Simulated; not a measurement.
# Hg4Er4Si4, PBE: a self-consistent calculation at fixed positions

Program: an electronic-structure code (development build), plane waves with its own PAW datasets. The cell is a known structure type with other elements put in, then strained and with its atoms displaced. It was generated, and needn't be a real material.

## Input

Lengths are in Å, energies in eV and positions fractional. Keys for the starting density, mixing and convergence are left out.

```yaml
crystal:
  lattice:
    - [7.176202, -0.05434, 0.12909]
    - [-0.033577, 4.663113, -0.039455]
    - [0.142797, -0.070633, 7.921679]
  atoms:
    - { symbol: Hg, position: [0.350792, 0.230155, 0.439445] }
    - { symbol: Hg, position: [0.134206, 0.757523, 0.943167] }
    - { symbol: Hg, position: [0.844691, 0.234213, 0.062011] }
    - { symbol: Hg, position: [0.674321, 0.774451, 0.546666] }
    - { symbol: Er, position: [0.978127, 0.282695, 0.705917] }
    - { symbol: Er, position: [0.4826, 0.707768, 0.185719] }
    - { symbol: Er, position: [0.495556, 0.277935, 0.797109] }
    - { symbol: Er, position: [0.039669, 0.783602, 0.319461] }
    - { symbol: Si, position: [0.247817, 0.271464, 0.120237] }
    - { symbol: Si, position: [0.27815, 0.679639, 0.61186] }
    - { symbol: Si, position: [0.719585, 0.333034, 0.370992] }
    - { symbol: Si, position: [0.780481, 0.718481, 0.950842] }
kpoints:
  mp_grid: { grid: [3, 4, 3], shift: [0.0, 0.5, 0.5] }
magnetization:
  spin_polarized: false
scf:
  occupations: { method: fermi_dirac }
  lower_state_search: "off"
hamiltonian:
  pseudopotentials: { kind: paw }
  xc: pbe
basis:
  ecutwfc: 420
```

## Result

- Free energy: -106144.2582 eV per cell, -8845.3548 eV per atom (its zero depends on the PAW datasets)
- Energy extrapolated to zero smearing: -106143.1651 eV per cell
- Valence electrons: 184
- k-points at the start of the run: 18
- Spin: not polarised

Electrons near each atom are the smooth valence density's integral over a sphere (radii in Å: Hg 1.40, Er 1.40, Si 1.40). The spheres may overlap, only waves up to 11 Å⁻¹ are summed, and the values aren't ionic charges.

| Atom | Electrons |
|---|---|
| Hg 1 | 18.79 |
| Hg 2 | 18.75 |
| Hg 3 | 18.81 |
| Hg 4 | 18.71 |
| Er 5 | 20.00 |
| Er 6 | 20.12 |
| Er 7 | 19.99 |
| Er 8 | 20.02 |
| Si 9 | 3.29 |
| Si 10 | 3.28 |
| Si 11 | 3.31 |
| Si 12 | 3.42 |

Long-wave Fourier components of the smooth valence density, as its integral over the cell times exp(-iG·r), in electrons:

| h k l | d, Å | Re | Im |
|---|---|---|---|
| 0 0 1 | 7.917 | 0.10 | -1.77 |
| 1 0 0 | 7.172 | 1.97 | -2.04 |
| 1 0 1 | 5.413 | 5.01 | 3.10 |
| 1 0 -1 | 5.223 | 18.4 | -2.20 |
| 0 1 0 | 4.662 | -4.07 | -0.20 |
| 0 1 -1 | 4.048 | -41.2 | 4.63 |
| 0 1 1 | 3.988 | 32.4 | -6.27 |
| 0 0 2 | 3.958 | -3.52 | 1.70 |
| 1 -1 0 | 3.935 | 1.22 | -3.79 |
| 1 1 0 | 3.884 | 12.3 | 4.27 |
| 2 0 0 | 3.586 | 35.7 | 2.65 |
| 1 -1 1 | 3.572 | -31.5 | -0.35 |
| 1 0 2 | 3.519 | 29.5 | 10.4 |
| 1 1 1 | 3.494 | 38.3 | -13.1 |

This state isn't known to be the ground state.
